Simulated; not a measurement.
# F6VHf, PBE with spin-orbit coupling: a self-consistent calculation at fixed positions

Program: an electronic-structure code (development build), plane waves with its own PAW datasets. The cell is strained, with displaced atoms. It was generated, and needn't be a real material.

## Input

Lengths are in Å, energies in eV and positions fractional. Keys for the starting density, mixing and convergence are left out.

```yaml
crystal:
  lattice:
    - [-0.011166, 4.047092, 4.104152]
    - [4.101491, -0.076897, 4.169883]
    - [3.991141, 4.002473, 0.033453]
  atoms:
    - { symbol: F, position: [0.201943, 0.259169, 0.727163] }
    - { symbol: F, position: [0.733584, 0.773869, 0.269015] }
    - { symbol: F, position: [0.762536, 0.2474, 0.24548] }
    - { symbol: F, position: [0.251618, 0.737135, 0.754481] }
    - { symbol: F, position: [0.220706, 0.757474, 0.23766] }
    - { symbol: F, position: [0.756749, 0.237015, 0.747423] }
    - { symbol: V, position: [0.481751, 0.556337, 0.492617] }
    - { symbol: Hf, position: [0.970426, 0.035489, 0.994394] }
kpoints:
  mp_grid: { grid: [4, 4, 4], shift: [0.5, 0.5, 0.5] }
magnetization:
  noncollinear: true
  spin_orbit: true
scf:
  occupations: { method: fermi_dirac }
hamiltonian:
  pseudopotentials: { kind: paw_fr }
  xc: pbe
basis:
  ecutwfc: 420
```

## Result

- Free energy: -23509.5914 eV per cell, -2938.6989 eV per atom (its zero depends on the PAW datasets)
- Energy extrapolated to zero smearing: -23509.4057 eV per cell
- Valence electrons: 81
- k-points at the start of the run: 32
- Spin: spinor wavefunctions, with every site's spin moment under 0.01 μB

Electrons near each atom are the smooth valence density's integral over a sphere (radii in Å: F 0.96, V 1.40, Hf 1.40). The spheres may overlap, only waves up to 11 Å⁻¹ are summed, and the values aren't ionic charges.

| Atom | Electrons |
|---|---|
| F 1 | 6.78 |
| F 2 | 6.77 |
| F 3 | 6.79 |
| F 4 | 6.78 |
| F 5 | 6.75 |
| F 6 | 6.80 |
| V 7 | 12.48 |
| Hf 8 | 24.89 |

Long-wave Fourier components of the smooth valence density, as its integral over the cell times exp(-iG·r), in electrons:

| h k l | d, Å | Re | Im |
|---|---|---|---|
| 0 1 0 | 4.807 | 12.1 | -1.12 |
| 1 0 0 | 4.705 | 13.7 | 3.03 |
| 1 1 1 | 4.686 | 15.1 | 2.46 |
| 0 0 1 | 4.635 | 9.87 | 0.24 |
| 1 1 0 | 4.119 | 42.3 | -3.17 |
| 1 0 1 | 4.062 | 41.3 | 6.55 |
| 0 1 1 | 4.050 | 41.2 | -7.66 |
| 1 2 1 | 2.923 | 13.3 | -7.17 |
| 1 -1 0 | 2.912 | 11.8 | 14.2 |
| 0 1 -1 | 2.903 | 13.2 | -5.48 |
| 2 1 1 | 2.882 | 15.6 | -3.25 |
| 1 0 -1 | 2.854 | 14.1 | 1.79 |
| 1 1 2 | 2.826 | 13.3 | -1.42 |
| 1 2 0 | 2.506 | 6.03 | 0.14 |

A later search on this cell and these settings reached a state 204 meV per atom lower, so the state above isn't the ground state.
